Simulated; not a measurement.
# TmF2, a composed functional: a self-consistent calculation at fixed positions

Program: an electronic-structure code (development build), plane waves with its own PAW datasets. The cell is a known structure type with other elements put in, then strained and with its atoms displaced. It was generated, and needn't be a real material.

## Input

Lengths are in Å, energies in eV and positions fractional. Keys for the starting density, mixing and convergence are left out.

```yaml
crystal:
  lattice:
    - [-0.000749, 2.66706, 2.664127]
    - [2.672126, -0.013749, 2.677127]
    - [2.784563, 2.792497, -0.126185]
  atoms:
    - { symbol: Tm, position: [0.988647, 0.990554, 0.9649] }
    - { symbol: F, position: [0.227476, 0.268403, 0.257516] }
    - { symbol: F, position: [0.746558, 0.8026, 0.712988] }
kpoints:
  mp_grid: { grid: [6, 6, 6], shift: [0.0, 0.0, 0.0] }
magnetization:
  spin_polarized: false
scf:
  occupations: { method: fermi_dirac }
  lower_state_search: "off"
hamiltonian:
  pseudopotentials: { kind: paw }
  xc:
    exchange: { pbe: { weight: 1.0, kappa: 1.006, mu: 0.1716 } }
    correlation: { pbe: { weight: 1.0, beta: 0.0713 } }
basis:
  ecutwfc: 420
```

## Result

- Free energy: -14461.5558 eV per cell, -4820.5186 eV per atom (its zero depends on the PAW datasets)
- Energy extrapolated to zero smearing: -14461.3796 eV per cell
- Valence electrons: 37
- k-points at the start of the run: 112
- Spin: not polarised

Electrons near each atom are the smooth valence density's integral over a sphere (radii in Å: Tm 1.40, F 0.96). The spheres may overlap, only waves up to 11 Å⁻¹ are summed, and the values aren't ionic charges.

| Atom | Electrons |
|---|---|
| Tm 1 | 21.11 |
| F 2 | 6.75 |
| F 3 | 6.77 |

Long-wave Fourier components of the smooth valence density, as its integral over the cell times exp(-iG·r), in electrons:

| h k l | d, Å | Re | Im |
|---|---|---|---|
| 0 0 1 | 3.296 | 14.8 | 3.51 |
| 0 1 0 | 3.120 | 17.5 | 0.69 |
| 1 0 0 | 3.101 | 16.9 | 1.21 |
| 1 1 1 | 3.100 | 14.9 | 5.60 |
| 1 0 1 | 2.732 | 4.18 | 2.53 |
| 1 1 0 | 2.729 | 4.75 | 3.41 |
| 0 1 1 | 2.725 | 4.14 | 5.51 |
| 0 1 -1 | 1.981 | 18.8 | -4.26 |
| 1 1 2 | 1.969 | 17.6 | 6.59 |
| 1 0 -1 | 1.968 | 19.2 | -1.81 |
| 1 -1 0 | 1.893 | 18.3 | 2.39 |
| 1 2 1 | 1.891 | 17.3 | 2.42 |
| 2 1 1 | 1.885 | 17.5 | 4.76 |
| 1 0 2 | 1.695 | 9.86 | 5.14 |

This state isn't known to be the ground state.
